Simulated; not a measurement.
# Au3Sb3La3, r2SCAN: a self-consistent calculation at fixed positions

Program: an electronic-structure code (development build), plane waves with its own PAW datasets. The cell is disordered. It was generated, and needn't be a real material.

## Input

Lengths are in Å, energies in eV and positions fractional. Keys for the starting density, mixing and convergence are left out.

```yaml
crystal:
  lattice:
    - [6.197062, 0.918079, -1.273236]
    - [0.997712, 6.718556, -1.093486]
    - [-0.043126, 0.477247, 6.393141]
  atoms:
    - { symbol: Au, position: [0.521885, 0.795624, 0.512752] }
    - { symbol: Sb, position: [0.801868, 0.375521, 0.948061] }
    - { symbol: Sb, position: [0.063746, 0.465087, 0.387581] }
    - { symbol: Sb, position: [0.092558, 0.589839, 0.991696] }
    - { symbol: Au, position: [0.713329, 0.756983, 0.168193] }
    - { symbol: Au, position: [0.410483, 0.671331, 0.841839] }
    - { symbol: La, position: [0.399583, 0.13879, 0.89714] }
    - { symbol: La, position: [0.592465, 0.311273, 0.468746] }
    - { symbol: La, position: [0.06226, 0.009098, 0.238131] }
kpoints:
  mp_grid: { grid: [3, 3, 3], shift: [0.0, 0.0, 0.5] }
magnetization:
  spin_polarized: false
scf:
  occupations: { method: fermi_dirac, width: 0.0902 }
  lower_state_search: "off"
hamiltonian:
  pseudopotentials: { kind: paw }
  xc: r2scan
basis:
  ecutwfc: 500
```

## Result

- Free energy: -77784.4867 eV per cell, -8642.7207 eV per atom (its zero depends on the PAW datasets)
- Energy extrapolated to zero smearing: -77784.3931 eV per cell
- Valence electrons: 135
- k-points at the start of the run: 14
- Spin: not polarised

Electrons near each atom are the smooth valence density's integral over a sphere (radii in Å: Au 1.40, Sb 1.40, La 1.40). The spheres may overlap, only waves up to 11 Å⁻¹ are summed, and the values aren't ionic charges.

| Atom | Electrons |
|---|---|
| Au 1 | 17.90 |
| Sb 2 | 13.33 |
| Sb 3 | 13.21 |
| Sb 4 | 13.34 |
| Au 5 | 18.02 |
| Au 6 | 18.00 |
| La 7 | 8.19 |
| La 8 | 8.20 |
| La 9 | 8.24 |

Long-wave Fourier components of the smooth valence density, as its integral over the cell times exp(-iG·r), in electrons:

| h k l | d, Å | Re | Im |
|---|---|---|---|
| 0 1 0 | 6.533 | -25.0 | 28.4 |
| 0 0 1 | 6.286 | 15.2 | -7.72 |
| 1 0 0 | 5.977 | -13.7 | 6.24 |
| 1 1 0 | 5.276 | -14.5 | -20.4 |
| 1 0 -1 | 4.774 | -0.92 | 24.5 |
| 0 1 -1 | 4.594 | -13.3 | 8.31 |
| 0 1 1 | 4.468 | -7.40 | -3.28 |
| 1 1 -1 | 4.452 | -0.96 | -16.7 |
| 1 0 1 | 3.993 | 25.3 | -18.9 |
| 1 -1 0 | 3.866 | -14.6 | 20.5 |
| 1 1 1 | 3.727 | 11.0 | 25.1 |
| 1 -1 -1 | 3.447 | -0.23 | 3.02 |
| 1 2 0 | 3.320 | 13.7 | -16.9 |
| 0 2 0 | 3.266 | -17.0 | 0.99 |

This state isn't known to be the ground state.
